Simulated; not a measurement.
# S4K4Mn2, PBE: a self-consistent calculation at fixed positions

Program: an electronic-structure code (development build), plane waves with its own PAW datasets. The cell is a known structure type with other elements put in, then strained and with its atoms displaced. It was generated, and needn't be a real material.

## Input

Lengths are in Å, energies in eV and positions fractional. Keys for the starting density, mixing and convergence are left out.

```yaml
crystal:
  lattice:
    - [-0.004517, 0.025888, 6.034098]
    - [6.870335, -0.009561, -0.005108]
    - [3.428603, 6.311823, -2.992585]
  atoms:
    - { symbol: S, position: [0.908342, 0.311613, 0.774166] }
    - { symbol: S, position: [0.061918, 0.67898, 0.214858] }
    - { symbol: S, position: [0.622548, 0.068374, 0.213475] }
    - { symbol: S, position: [0.422308, 0.913946, 0.831266] }
    - { symbol: K, position: [0.104573, 0.202855, 0.286116] }
    - { symbol: K, position: [0.874722, 0.831227, 0.700203] }
    - { symbol: K, position: [0.358291, 0.511472, 0.671735] }
    - { symbol: K, position: [0.645536, 0.545313, 0.294401] }
    - { symbol: Mn, position: [0.255277, 0.971415, 0.994009] }
    - { symbol: Mn, position: [0.725693, 0.999558, 0.988769] }
kpoints:
  mp_grid: { grid: [4, 3, 3], shift: [0.0, 0.5, 0.0] }
magnetization:
  spin_polarized: false
scf:
  occupations: { method: fermi_dirac }
  lower_state_search: "off"
hamiltonian:
  pseudopotentials: { kind: paw }
  xc: pbe
basis:
  ecutwfc: 420
```

## Result

- Free energy: -17562.6688 eV per cell, -1756.2669 eV per atom (its zero depends on the PAW datasets)
- Energy extrapolated to zero smearing: -17562.5209 eV per cell
- Valence electrons: 90
- k-points at the start of the run: 19
- Spin: not polarised

Electrons near each atom are the smooth valence density's integral over a sphere (radii in Å: S 1.32, K 1.40, Mn 1.40). The spheres may overlap, only waves up to 11 Å⁻¹ are summed, and the values aren't ionic charges.

| Atom | Electrons |
|---|---|
| S 1 | 5.24 |
| S 2 | 5.31 |
| S 3 | 5.34 |
| S 4 | 5.78 |
| K 5 | 7.86 |
| K 6 | 7.87 |
| K 7 | 7.85 |
| K 8 | 7.91 |
| Mn 9 | 14.58 |
| Mn 10 | 14.79 |

Long-wave Fourier components of the smooth valence density, as its integral over the cell times exp(-iG·r), in electrons:

| h k l | d, Å | Re | Im |
|---|---|---|---|
| 0 0 1 | 6.329 | 23.2 | 0.16 |
| 0 1 0 | 6.045 | 22.8 | 4.80 |
| 0 1 1 | 6.031 | 26.2 | 4.94 |
| 1 0 0 | 5.465 | 0.31 | 2.65 |
| 1 0 -1 | 5.429 | -4.90 | 1.21 |
| 1 -1 -1 | 4.537 | -7.70 | -0.16 |
| 1 1 0 | 4.530 | -0.57 | -0.74 |
| 1 -1 0 | 3.702 | 1.87 | 4.36 |
| 1 1 1 | 3.692 | -10.2 | 0.92 |
| 1 1 -1 | 3.676 | 4.60 | -4.02 |
| 1 -1 -2 | 3.673 | -10.5 | 0.81 |
| 0 1 -1 | 3.600 | 33.0 | -0.39 |
| 0 1 2 | 3.591 | 29.5 | 6.83 |
| 1 0 1 | 3.472 | -1.37 | -1.05 |

This state isn't known to be the ground state.
